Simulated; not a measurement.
# Al4Cu2Mg2, a composed functional +U: a self-consistent calculation at fixed positions

Program: an electronic-structure code (development build), plane waves with its own PAW datasets. The cell matches entry 7222567 of the Crystallography Open Database, at 1.013 times its volume per atom.

## Input

Lengths are in Å, energies in eV and positions fractional. Keys for the starting density, mixing and convergence are left out.

```yaml
crystal:
  lattice:
    - [4.02979, 0.0, 0.0]
    - [2.014895, -4.653157, 0.0]
    - [0.0, 0.0, -7.155767]
  atoms:
    - { symbol: Al, position: [0.35577, 0.28846, 0.9444] }
    - { symbol: Al, position: [0.64423, 0.71154, 0.4444] }
    - { symbol: Al, position: [0.64423, 0.71154, 0.0556] }
    - { symbol: Al, position: [0.35577, 0.28846, 0.5556] }
    - { symbol: Cu, position: [0.78008, 0.43984, 0.75] }
    - { symbol: Cu, position: [0.21992, 0.56016, 0.25] }
    - { symbol: Mg, position: [0.0651, 0.8698, 0.75] }
    - { symbol: Mg, position: [0.9349, 0.1302, 0.25] }
kpoints:
  mp_grid: { grid: [5, 4, 3], shift: [0.5, 0.0, 0.5] }
magnetization:
  spin_polarized: false
scf:
  occupations: { method: fermi_dirac }
  lower_state_search: "off"
hamiltonian:
  pseudopotentials: { kind: paw }
  xc: { exchange: r2scan, correlation: pbe }
  hubbard:
    projectors: all-electron-ortho-atomic
    sites: [{ species: Cu, l: d, u_eff: 1.03 }]
basis:
  ecutwfc: 500
```

## Result

- Free energy: -19276.7087 eV per cell, -2409.5886 eV per atom (its zero depends on the PAW datasets)
- Energy extrapolated to zero smearing: -19276.6795 eV per cell
- Valence electrons: 70
- k-points at the start of the run: 22
- Spin: not polarised

Electrons near each atom are the smooth valence density's integral over a sphere (radii in Å: Al 1.40, Cu 1.40, Mg 1.40). The spheres may overlap, only waves up to 11 Å⁻¹ are summed, and the values aren't ionic charges.

| Atom | Electrons |
|---|---|
| Al 1 | 2.15 |
| Al 2 | 2.15 |
| Al 3 | 2.15 |
| Al 4 | 2.15 |
| Cu 5 | 18.83 |
| Cu 6 | 18.83 |
| Mg 7 | 8.89 |
| Mg 8 | 8.89 |

Eigenvalues of the Hubbard occupation matrices (for one spin):

- Cu 5 3d: 0.96 0.97 0.97 0.98 0.98
- Cu 6 3d: 0.96 0.97 0.97 0.98 0.98

Long-wave Fourier components of the smooth valence density, as its integral over the cell times exp(-iG·r), in electrons:

| h k l | d, Å | Re | Im |
|---|---|---|---|
| 0 1 0 | 4.653 | -21.5 | 0.00 |
| 0 1 1 | 3.901 | 1.97 | 0.00 |
| 0 1 -1 | 3.901 | -1.97 | 0.00 |
| 1 0 0 | 3.698 | 17.6 | 0.00 |
| 1 1 0 | 3.698 | 17.6 | 0.00 |
| 0 0 2 | 3.578 | -43.8 | 0.00 |
| 1 0 1 | 3.285 | -23.3 | 0.00 |
| 1 0 -1 | 3.285 | 23.3 | 0.00 |
| 1 1 1 | 3.285 | 23.3 | 0.00 |
| 1 1 -1 | 3.285 | -23.3 | 0.00 |
| 0 1 2 | 2.836 | 16.7 | 0.00 |
| 0 1 -2 | 2.836 | 16.7 | 0.00 |
| 1 0 2 | 2.571 | -17.5 | 0.00 |
| 1 0 -2 | 2.571 | -17.5 | 0.00 |

This state isn't known to be the ground state.
